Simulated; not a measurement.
# Si2Pt2Th, PBE: a self-consistent calculation at fixed positions

Program: an electronic-structure code (development build), plane waves with its own PAW datasets. The cell is strained, with displaced atoms. It was generated, and needn't be a real material.

## Input

Lengths are in Å, energies in eV and positions fractional. Keys for the starting density, mixing and convergence are left out.

```yaml
crystal:
  lattice:
    - [-0.143322, 4.33259, 0.085324]
    - [4.140202, -0.143322, 0.035592]
    - [1.957519, 1.996534, -4.663387]
  atoms:
    - { symbol: Si, position: [0.377957, 0.36253, 0.231803] }
    - { symbol: Si, position: [0.651662, 0.660577, 0.707832] }
    - { symbol: Pt, position: [0.735979, 0.238581, 0.51918] }
    - { symbol: Pt, position: [0.216057, 0.685851, 0.550066] }
    - { symbol: Th, position: [0.037636, 0.015771, 0.024062] }
kpoints:
  mp_grid: { grid: [5, 5, 4], shift: [0.5, 0.5, 0.5] }
magnetization:
  spin_polarized: false
scf:
  occupations: { method: fermi_dirac }
  lower_state_search: "off"
hamiltonian:
  pseudopotentials: { kind: paw }
  xc: pbe
basis:
  ecutwfc: 420
```

## Result

- Free energy: -39554.7767 eV per cell, -7910.9553 eV per atom (its zero depends on the PAW datasets)
- Energy extrapolated to zero smearing: -39554.7325 eV per cell
- Valence electrons: 56
- k-points at the start of the run: 50
- Spin: not polarised

Electrons near each atom are the smooth valence density's integral over a sphere (radii in Å: Si 1.40, Pt 1.40, Th 1.40). The spheres may overlap, only waves up to 11 Å⁻¹ are summed, and the values aren't ionic charges.

| Atom | Electrons |
|---|---|
| Si 1 | 3.74 |
| Si 2 | 4.52 |
| Pt 3 | 17.48 |
| Pt 4 | 17.45 |
| Th 5 | 8.65 |

Long-wave Fourier components of the smooth valence density, as its integral over the cell times exp(-iG·r), in electrons:

| h k l | d, Å | Re | Im |
|---|---|---|---|
| 0 0 1 | 4.720 | -21.2 | 5.08 |
| 1 0 0 | 3.993 | 5.03 | -1.00 |
| 1 0 1 | 3.870 | 3.64 | -2.58 |
| 0 1 0 | 3.813 | -0.64 | -1.48 |
| 0 1 1 | 3.759 | 4.47 | -1.73 |
| 1 -1 0 | 3.094 | -15.8 | 1.34 |
| 1 1 1 | 2.890 | -15.6 | -5.16 |
| 1 -1 -1 | 2.606 | 21.3 | 2.49 |
| 1 0 -1 | 2.596 | 0.91 | -1.62 |
| 1 -1 1 | 2.570 | 19.5 | -6.22 |
| 0 1 -1 | 2.527 | 7.61 | 1.93 |
| 1 1 0 | 2.511 | 18.1 | 5.89 |
| 1 0 2 | 2.495 | 0.53 | -0.31 |
| 0 1 2 | 2.481 | 3.32 | -0.79 |

This state isn't known to be the ground state.
